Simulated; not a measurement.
# GdNaSe2, PBE: a self-consistent calculation at fixed positions

Program: an electronic-structure code (development build), plane waves with its own PAW datasets. The cell is a known structure type with other elements put in, then strained and with its atoms displaced. It was generated, and needn't be a real material.

## Input

Lengths are in Å, energies in eV and positions fractional. Keys for the starting density, mixing and convergence are left out.

```yaml
crystal:
  lattice:
    - [4.024722, 0.006603, 0.125523]
    - [-2.006642, 3.508459, -0.10023]
    - [-1.800563, 1.094941, 6.609344]
  atoms:
    - { symbol: Gd, position: [0.382304, 0.549964, 0.490278] }
    - { symbol: Na, position: [0.006466, 0.071383, 0.988645] }
    - { symbol: Se, position: [0.246657, 0.782691, 0.749208] }
    - { symbol: Se, position: [0.725263, 0.322254, 0.223726] }
kpoints:
  mp_grid: { grid: [5, 5, 3], shift: [0.5, 0.0, 0.5] }
magnetization:
  spin_polarized: false
scf:
  occupations: { method: fermi_dirac }
  lower_state_search: "off"
hamiltonian:
  pseudopotentials: { kind: paw }
  xc: pbe
basis:
  ecutwfc: 420
```

## Result

- Free energy: -21755.2933 eV per cell, -5438.8233 eV per atom (its zero depends on the PAW datasets)
- Energy extrapolated to zero smearing: -21754.8683 eV per cell
- Valence electrons: 59
- k-points at the start of the run: 38
- Spin: not polarised

Electrons near each atom are the smooth valence density's integral over a sphere (radii in Å: Gd 1.40, Na 1.40, Se 1.40). The spheres may overlap, only waves up to 11 Å⁻¹ are summed, and the values aren't ionic charges.

| Atom | Electrons |
|---|---|
| Gd 1 | 15.92 |
| Na 2 | 8.39 |
| Se 3 | 15.18 |
| Se 4 | 15.10 |

Long-wave Fourier components of the smooth valence density, as its integral over the cell times exp(-iG·r), in electrons:

| h k l | d, Å | Re | Im |
|---|---|---|---|
| 0 0 1 | 6.674 | -5.09 | -0.18 |
| 0 1 0 | 3.471 | -7.65 | 1.54 |
| 1 0 0 | 3.468 | -3.23 | -8.38 |
| 1 -1 -1 | 3.393 | 2.82 | -6.51 |
| 1 -1 0 | 3.357 | -9.03 | 3.41 |
| 0 0 2 | 3.337 | -4.55 | -1.54 |
| 0 1 1 | 3.291 | -5.11 | 0.22 |
| 1 0 -1 | 3.255 | -7.48 | 6.24 |
| 1 0 1 | 2.926 | 34.7 | 11.2 |
| 0 1 -1 | 2.904 | 34.4 | -15.5 |
| 1 -1 -2 | 2.775 | 32.1 | 14.5 |
| 1 -1 1 | 2.716 | -3.29 | -8.36 |
| 0 1 2 | 2.612 | -3.70 | -0.03 |
| 1 0 -2 | 2.578 | -3.06 | -6.32 |

This state isn't known to be the ground state.
